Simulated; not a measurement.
# Lu5P4, PBE: a self-consistent calculation at fixed positions

Program: an electronic-structure code (development build), plane waves with its own PAW datasets. The cell is a known structure type with other elements put in, at an estimated volume. It was generated, and needn't be a real material.

## Input

Lengths are in Å, energies in eV and positions fractional. Keys for the starting density, mixing and convergence are left out.

```yaml
crystal:
  lattice:
    - [0.0, 0.0, 3.55736]
    - [5.081239, -5.081239, 1.77868]
    - [5.081239, 5.081239, -1.77868]
  atoms:
    - { symbol: Lu, position: [0.0, 0.0, 0.0] }
    - { symbol: P, position: [0.284, 0.7678, 0.3358] }
    - { symbol: P, position: [0.0518, 0.6642, 0.7678] }
    - { symbol: P, position: [0.716, 0.2322, 0.6642] }
    - { symbol: P, position: [0.9482, 0.3358, 0.2322] }
    - { symbol: Lu, position: [0.3682, 0.9368, 0.6732] }
    - { symbol: Lu, position: [0.305, 0.3268, 0.9368] }
    - { symbol: Lu, position: [0.6318, 0.0632, 0.3268] }
    - { symbol: Lu, position: [0.695, 0.6732, 0.0632] }
kpoints:
  mp_grid: { grid: [5, 3, 3], shift: [0.0, 0.0, 0.0] }
magnetization:
  spin_polarized: false
scf:
  occupations: { method: fermi_dirac }
  lower_state_search: "off"
hamiltonian:
  pseudopotentials: { kind: paw }
  xc: pbe
basis:
  ecutwfc: 420
```

## Result

- Free energy: -76690.3333 eV per cell, -8521.1481 eV per atom (its zero depends on the PAW datasets)
- Energy extrapolated to zero smearing: -76690.2494 eV per cell
- Valence electrons: 145
- k-points at the start of the run: 23
- Spin: not polarised

Electrons near each atom are the smooth valence density's integral over a sphere (radii in Å: Lu 1.40, P 1.39). The spheres may overlap, only waves up to 11 Å⁻¹ are summed, and the values aren't ionic charges.

| Atom | Electrons |
|---|---|
| Lu 1 | 23.28 |
| P 2 | 4.60 |
| P 3 | 4.60 |
| P 4 | 4.60 |
| P 5 | 4.60 |
| Lu 6 | 23.15 |
| Lu 7 | 23.15 |
| Lu 8 | 23.15 |
| Lu 9 | 23.15 |

Long-wave Fourier components of the smooth valence density, as its integral over the cell times exp(-iG·r), in electrons:

| h k l | d, Å | Re | Im |
|---|---|---|---|
| 0 0 1 | 7.186 | 40.8 | 0.00 |
| 0 1 0 | 7.186 | 40.8 | 0.00 |
| 0 1 1 | 5.081 | -15.9 | 0.00 |
| 0 1 -1 | 5.081 | -15.9 | 0.00 |
| 0 0 2 | 3.593 | 16.6 | 0.00 |
| 0 2 0 | 3.593 | 16.6 | 0.00 |
| 1 0 0 | 3.358 | -15.6 | 0.00 |
| 1 0 -1 | 3.358 | -15.6 | 0.00 |
| 1 1 0 | 3.358 | -15.6 | 0.00 |
| 1 1 -1 | 3.358 | -15.6 | 0.00 |
| 0 1 2 | 3.214 | 18.6 | 0.00 |
| 0 1 -2 | 3.214 | -40.1 | 0.00 |
| 0 2 1 | 3.214 | -40.1 | 0.00 |
| 0 2 -1 | 3.214 | 18.6 | 0.00 |

This state isn't known to be the ground state.
